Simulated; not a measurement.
# Bi2Ga2O8, a composed functional: a self-consistent calculation at fixed positions

Program: an electronic-structure code (development build), plane waves with its own PAW datasets. The cell is a known structure type with other elements put in, at an estimated volume. It was generated, and needn't be a real material.

## Input

Lengths are in Å, energies in eV and positions fractional. Keys for the starting density, mixing and convergence are left out.

```yaml
crystal:
  lattice:
    - [-3.721797, 3.721797, 3.355376]
    - [3.721797, -3.721797, 3.355376]
    - [3.721797, 3.721797, -3.355376]
  atoms:
    - { symbol: Bi, position: [0.875, 0.125, 0.75] }
    - { symbol: Bi, position: [0.125, 0.875, 0.25] }
    - { symbol: Ga, position: [0.625, 0.375, 0.25] }
    - { symbol: Ga, position: [0.375, 0.625, 0.75] }
    - { symbol: O, position: [0.28, 0.208, 0.072] }
    - { symbol: O, position: [0.208, 0.636, 0.928] }
    - { symbol: O, position: [0.636, 0.208, 0.428] }
    - { symbol: O, position: [0.208, 0.28, 0.572] }
    - { symbol: O, position: [0.72, 0.792, 0.928] }
    - { symbol: O, position: [0.792, 0.72, 0.428] }
    - { symbol: O, position: [0.364, 0.792, 0.572] }
    - { symbol: O, position: [0.792, 0.364, 0.072] }
kpoints:
  mp_grid: { grid: [4, 4, 4], shift: [0.5, 0.5, 0.5] }
magnetization:
  spin_polarized: false
scf:
  occupations: { method: fermi_dirac, width: 0.1345 }
  lower_state_search: "off"
hamiltonian:
  pseudopotentials: { kind: paw }
  xc: { exchange: r2scan, correlation: pbesol }
basis:
  ecutwfc: 500
```

## Result

- Free energy: -36990.5231 eV per cell, -3082.5436 eV per atom (its zero depends on the PAW datasets)
- Energy extrapolated to zero smearing: -36990.1888 eV per cell
- Valence electrons: 104
- k-points at the start of the run: 11
- Spin: not polarised

Electrons near each atom are the smooth valence density's integral over a sphere (radii in Å: Bi 1.40, Ga 1.40, O 0.95). The spheres may overlap, only waves up to 11 Å⁻¹ are summed, and the values aren't ionic charges.

| Atom | Electrons |
|---|---|
| Bi 1 | 12.24 |
| Bi 2 | 12.24 |
| Ga 3 | 14.40 |
| Ga 4 | 14.40 |
| O 5 | 5.64 |
| O 6 | 5.64 |
| O 7 | 5.64 |
| O 8 | 5.64 |
| O 9 | 5.64 |
| O 10 | 5.64 |
| O 11 | 5.64 |
| O 12 | 5.64 |

Long-wave Fourier components of the smooth valence density, as its integral over the cell times exp(-iG·r), in electrons:

| h k l | d, Å | Re | Im |
|---|---|---|---|
| 0 1 0 | 4.984 | -3.17 | 0.00 |
| 0 1 -1 | 4.984 | 3.17 | 0.00 |
| 1 0 0 | 4.984 | -3.17 | 0.00 |
| 1 0 -1 | 4.984 | -3.17 | 0.00 |
| 1 -1 1 | 3.722 | -45.9 | 0.00 |
| 1 -1 -1 | 3.722 | 45.9 | 0.00 |
| 0 1 1 | 2.982 | -12.2 | 0.00 |
| 0 1 -2 | 2.982 | 12.2 | 0.00 |
| 1 0 1 | 2.982 | 12.2 | 0.00 |
| 1 0 -2 | 2.982 | 12.2 | 0.00 |
| 1 -2 0 | 2.982 | 12.2 | 0.00 |
| 1 -2 1 | 2.982 | 12.2 | 0.00 |
| 2 -1 0 | 2.982 | 12.2 | 0.00 |
| 2 -1 -1 | 2.982 | -12.2 | 0.00 |

This state isn't known to be the ground state.
